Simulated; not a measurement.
# CuBr, PBE: a self-consistent calculation at fixed positions

Program: an electronic-structure code (development build), plane waves with its own PAW datasets. The cell is a known structure type with other elements put in, then strained and with its atoms displaced. It was generated, and needn't be a real material.

## Input

Lengths are in Å, energies in eV and positions fractional. Keys for the starting density, mixing and convergence are left out.

```yaml
crystal:
  lattice:
    - [3.626507, -0.016045, 0.018287]
    - [-0.016045, 3.6519, 0.038052]
    - [0.018287, 0.038052, 3.556335]
  atoms:
    - { symbol: Cu, position: [0.114651, 0.915552, 0.051494] }
    - { symbol: Br, position: [0.467156, 0.530755, 0.568277] }
kpoints:
  mp_grid: { grid: [5, 5, 5], shift: [0.5, 0.5, 0.5] }
magnetization:
  spin_polarized: false
scf:
  occupations: { method: gaussian, width: 0.032 }
  lower_state_search: "off"
hamiltonian:
  pseudopotentials: { kind: paw }
  xc: pbe
basis:
  ecutwfc: 420
```

## Result

- Free energy: -9407.9142 eV per cell, -4703.9571 eV per atom (its zero depends on the PAW datasets)
- Energy extrapolated to zero smearing: -9407.9142 eV per cell
- Valence electrons: 26
- k-points at the start of the run: 63
- Spin: not polarised

Electrons near each atom are the smooth valence density's integral over a sphere (radii in Å: Cu 1.40, Br 1.40). The spheres may overlap, only waves up to 11 Å⁻¹ are summed, and the values aren't ionic charges.

| Atom | Electrons |
|---|---|
| Cu 1 | 17.97 |
| Br 2 | 6.07 |

Long-wave Fourier components of the smooth valence density, as the integral over the cell of the density times exp(-iG·r), in electrons:

| h k l | d, Å | Re | Im |
|---|---|---|---|
| 0 1 0 | 3.651 | 9.73 | 8.72 |
| 1 0 0 | 3.626 | 8.01 | -11.2 |
| 0 0 1 | 3.556 | 11.3 | -3.38 |
| 1 -1 0 | 2.584 | 6.08 | -12.1 |
| 0 1 1 | 2.575 | 14.9 | 1.65 |
| 1 1 0 | 2.561 | 15.2 | -2.53 |
| 1 0 1 | 2.552 | 8.65 | -12.1 |
| 1 0 -1 | 2.526 | 13.9 | -4.08 |
| 0 1 -1 | 2.521 | 10.6 | 10.5 |
| 1 1 1 | 2.100 | 9.54 | -5.48 |
| 1 -1 -1 | 2.098 | 6.49 | -10.3 |
| 1 -1 1 | 2.083 | -0.99 | -11.8 |
| 1 1 -1 | 2.057 | 10.9 | 1.20 |
| 0 2 0 | 1.826 | 5.56 | 9.19 |

This state isn't known to be the ground state.
